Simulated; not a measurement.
# Ca2BiN3, a composed functional: a self-consistent calculation at fixed positions

Program: an electronic-structure code (development build), plane waves with its own PAW datasets. The cell is a known structure type with other elements put in, at an estimated volume, with no exact symmetry. It was generated, and needn't be a real material.

## Input

Lengths are in Å, energies in eV and positions fractional. Keys for the starting density, mixing and convergence are left out.

```yaml
crystal:
  lattice:
    - [0.03381342, 0.01419568, 3.52765656]
    - [-0.01282011, -4.13343934, -0.01646122]
    - [6.63543052, 2.08038148, -1.69210467]
  atoms:
    - { symbol: Ca, position: [0.647418, 0.163399, 0.298701] }
    - { symbol: Ca, position: [0.338918, 0.841168, 0.694775] }
    - { symbol: Bi, position: [0.010796, 0.512512, 0.996302] }
    - { symbol: "N", position: [0.829256, 0.336727, 0.681342] }
    - { symbol: "N", position: [0.147189, 0.660767, 0.311238] }
    - { symbol: "N", position: [0.986854, 0.999142, 0.001707] }
kpoints:
  mp_grid: { grid: [5, 5, 3], shift: [0.0, 0.0, 0.0] }
magnetization:
  spin_polarized: false
scf:
  occupations: { method: fermi_dirac }
  lower_state_search: "off"
hamiltonian:
  pseudopotentials: { kind: paw }
  xc:
    exchange: { pbe: { weight: 1.0, kappa: 1.256, mu: 0.1589 } }
    correlation: { pbe: { weight: 1.0, beta: 0.0769 } }
basis:
  ecutwfc: 420
```

## Result

- Free energy: -17031.1825 eV per cell, -2838.5304 eV per atom (its zero depends on the PAW datasets)
- Energy extrapolated to zero smearing: -17031.1510 eV per cell
- Valence electrons: 50
- k-points at the start of the run: 38
- Spin: not polarised

Electrons near each atom are the smooth valence density's integral over a sphere (radii in Å: Ca 1.40, Bi 1.40, N 1.02). The spheres may overlap, only waves up to 11 Å⁻¹ are summed, and the values aren't ionic charges.

| Atom | Electrons |
|---|---|
| Ca 1 | 8.46 |
| Ca 2 | 8.45 |
| Bi 3 | 13.34 |
| N 4 | 4.68 |
| N 5 | 4.68 |
| N 6 | 4.92 |

Long-wave Fourier components of the smooth valence density, as its integral over the cell times exp(-iG·r), in electrons:

| h k l | d, Å | Re | Im |
|---|---|---|---|
| 0 0 1 | 6.645 | 8.19 | 0.04 |
| 0 1 -1 | 3.954 | -1.76 | 0.85 |
| 0 1 0 | 3.940 | -2.78 | 0.65 |
| 1 0 0 | 3.425 | 9.82 | -0.28 |
| 1 0 -1 | 3.393 | 9.42 | -0.40 |
| 0 0 2 | 3.322 | -2.60 | -0.32 |
| 0 1 -2 | 3.031 | -8.02 | 1.40 |
| 0 1 1 | 3.013 | -8.40 | 0.56 |
| 1 0 1 | 2.785 | 14.3 | -0.07 |
| 1 0 -2 | 2.734 | 13.8 | -0.63 |
| 1 -1 0 | 2.694 | -20.1 | -0.80 |
| 1 1 -1 | 2.673 | -19.8 | 1.04 |
| 1 -1 1 | 2.513 | 1.36 | 0.38 |
| 1 1 0 | 2.489 | 2.83 | 1.47 |

This state isn't known to be the ground state.
